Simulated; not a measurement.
# Pr4Fe2Si2O8, r2SCAN: a self-consistent calculation at fixed positions

Program: an electronic-structure code (development build), plane waves with its own PAW datasets. The cell is a known structure type with other elements put in, then strained and with its atoms displaced. It was generated, and needn't be a real material.

## Input

Lengths are in Å, energies in eV and positions fractional. Keys for the starting density, mixing and convergence are left out.

```yaml
crystal:
  lattice:
    - [7.228445, 0.005873, 0.000529]
    - [0.005006, 6.178234, 0.008213]
    - [0.000419, 0.00763, 5.737478]
  atoms:
    - { symbol: Pr, position: [0.242341, 0.323352, 0.989353] }
    - { symbol: Pr, position: [0.249371, 0.674889, 0.507397] }
    - { symbol: Pr, position: [0.758918, 0.332325, 0.008803] }
    - { symbol: Pr, position: [0.741216, 0.684575, 0.502365] }
    - { symbol: Fe, position: [0.493501, 0.830081, 0.99643] }
    - { symbol: Fe, position: [0.001101, 0.165488, 0.499909] }
    - { symbol: Si, position: [0.0119, 0.83109, 0.008684] }
    - { symbol: Si, position: [0.499114, 0.177179, 0.513097] }
    - { symbol: O, position: [0.221887, 0.687324, 0.89475] }
    - { symbol: O, position: [0.286941, 0.326817, 0.40508] }
    - { symbol: O, position: [0.779082, 0.694034, 0.891066] }
    - { symbol: O, position: [0.706245, 0.329925, 0.395954] }
    - { symbol: O, position: [0.996719, 0.127175, 0.913623] }
    - { symbol: O, position: [0.488089, 0.861867, 0.416112] }
    - { symbol: O, position: [0.507307, 0.183628, 0.836432] }
    - { symbol: O, position: [0.006786, 0.809226, 0.350074] }
kpoints:
  mp_grid: { grid: [3, 3, 3], shift: [0.0, 0.5, 0.0] }
magnetization:
  spin_polarized: false
scf:
  occupations: { method: fermi_dirac }
  lower_state_search: standard
hamiltonian:
  pseudopotentials: { kind: paw }
  xc: r2scan
basis:
  ecutwfc: 500
```

## Result

- Free energy: -42592.4906 eV per cell, -2662.0307 eV per atom (its zero depends on the PAW datasets)
- Energy extrapolated to zero smearing: -42591.9035 eV per cell
- Valence electrons: 140
- k-points at the start of the run: 14
- Spin: not polarised

Electrons near each atom are the smooth valence density's integral over a sphere (radii in Å: Pr 1.40, Fe 1.40, Si 1.40, O 0.95). The spheres may overlap, only waves up to 11 Å⁻¹ are summed, and the values aren't ionic charges.

| Atom | Electrons |
|---|---|
| Pr 1 | 10.58 |
| Pr 2 | 10.75 |
| Pr 3 | 10.61 |
| Pr 4 | 10.64 |
| Fe 5 | 15.16 |
| Fe 6 | 15.12 |
| Si 7 | 3.79 |
| Si 8 | 3.93 |
| O 9 | 5.74 |
| O 10 | 5.70 |
| O 11 | 5.68 |
| O 12 | 5.72 |
| O 13 | 5.75 |
| O 14 | 5.73 |
| O 15 | 5.75 |
| O 16 | 5.75 |

Long-wave Fourier components of the smooth valence density, as its integral over the cell times exp(-iG·r), in electrons:

| h k l | d, Å | Re | Im |
|---|---|---|---|
| 1 0 0 | 7.228 | -0.20 | -1.35 |
| 0 1 0 | 6.178 | 0.98 | 1.53 |
| 0 0 1 | 5.737 | -0.82 | 1.87 |
| 1 1 0 | 4.700 | 1.53 | -15.8 |
| 1 -1 0 | 4.693 | 0.05 | 15.0 |
| 1 0 1 | 4.494 | -14.2 | -1.01 |
| 1 0 -1 | 4.494 | -15.8 | 1.49 |
| 0 1 1 | 4.210 | 0.27 | 1.37 |
| 0 1 -1 | 4.199 | 0.21 | -0.37 |
| 1 1 1 | 3.640 | -9.51 | -3.72 |
| 1 -1 -1 | 3.636 | -8.67 | 0.80 |
| 1 1 -1 | 3.632 | -7.91 | 0.38 |
| 1 -1 1 | 3.629 | -11.3 | 0.44 |
| 2 0 0 | 3.614 | 1.92 | -0.31 |

This state isn't known to be the ground state.
